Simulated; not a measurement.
# Eu2As2, r2SCAN: a self-consistent calculation at fixed positions

Program: an electronic-structure code (development build), plane waves with its own PAW datasets. The cell is a known structure type with other elements put in, at an estimated volume. It was generated, and needn't be a real material.

## Input

Lengths are in Å, energies in eV and positions fractional. Keys for the starting density, mixing and convergence are left out.

```yaml
crystal:
  lattice:
    - [2.92374887, 2.92374887, 0.0]
    - [-2.92374887, 2.92374887, 0.0]
    - [0.0, 0.0, 5.84749775]
  atoms:
    - { symbol: Eu, position: [0.0, 0.0, 0.0], spin: 6.0 }
    - { symbol: Eu, position: [0.5, 0.5, 0.5], spin: -6.0 }
    - { symbol: As, position: [0.0, 0.0, 0.5] }
    - { symbol: As, position: [0.5, 0.5, 0.0] }
kpoints:
  mp_grid: { grid: [4, 4, 3], shift: [0.0, 0.0, 0.0] }
magnetization:
  spin_polarized: true
scf:
  occupations: { method: fermi_dirac, width: 0.0214 }
hamiltonian:
  pseudopotentials: { kind: paw }
  xc: r2scan
basis:
  ecutwfc: 500
```

## Result

- Free energy: -27294.6442 eV per cell, -6823.6610 eV per atom (its zero depends on the PAW datasets)
- Energy extrapolated to zero smearing: -27294.6382 eV per cell
- Valence electrons: 64
- k-points at the start of the run: 26 (the crystal's symmetry wasn't imposed)
- Spin: collinear
- Total spin moment of the cell: about 0.0 μB

Electrons near each atom are the smooth valence density's integral over a sphere (radii in Å: Eu 1.40, As 1.40). The spheres may overlap, only waves up to 11 Å⁻¹ are summed, and the values aren't ionic charges. The spin moments are the program's own, from other spheres that don't overlap.

| Atom | Electrons | Spin moment, μB |
|---|---|---|
| Eu 1 | 14.82 | 6.47 |
| Eu 2 | 14.82 | -6.48 |
| As 3 | 14.26 | 0.02 |
| As 4 | 14.26 | -0.01 |

Long-wave Fourier components of the smooth valence density, as the integral over the cell of the density times exp(-iG·r), in electrons:

| h k l | d, Å | Re | Im |
|---|---|---|---|
| 0 1 1 | 3.376 | -0.57 | 0.00 |
| 0 1 -1 | 3.376 | -0.57 | 0.00 |
| 1 0 1 | 3.376 | -0.56 | 0.00 |
| 1 0 -1 | 3.376 | -0.56 | 0.00 |
| 0 0 2 | 2.924 | 38.8 | 0.00 |
| 1 1 0 | 2.924 | 38.8 | 0.00 |
| 1 -1 0 | 2.924 | 38.8 | 0.00 |
| 1 1 2 | 2.067 | 27.2 | 0.00 |
| 1 1 -2 | 2.067 | 27.2 | 0.00 |
| 1 -1 2 | 2.067 | 27.2 | 0.00 |
| 1 -1 -2 | 2.067 | 27.2 | 0.00 |
| 0 2 0 | 2.067 | 27.2 | 0.00 |
| 2 0 0 | 2.067 | 27.2 | 0.00 |
| 0 1 3 | 1.763 | -2.84 | 0.00 |

A later search on this cell and these settings reached a state 1.4 meV per atom lower, so the state above isn't the ground state.
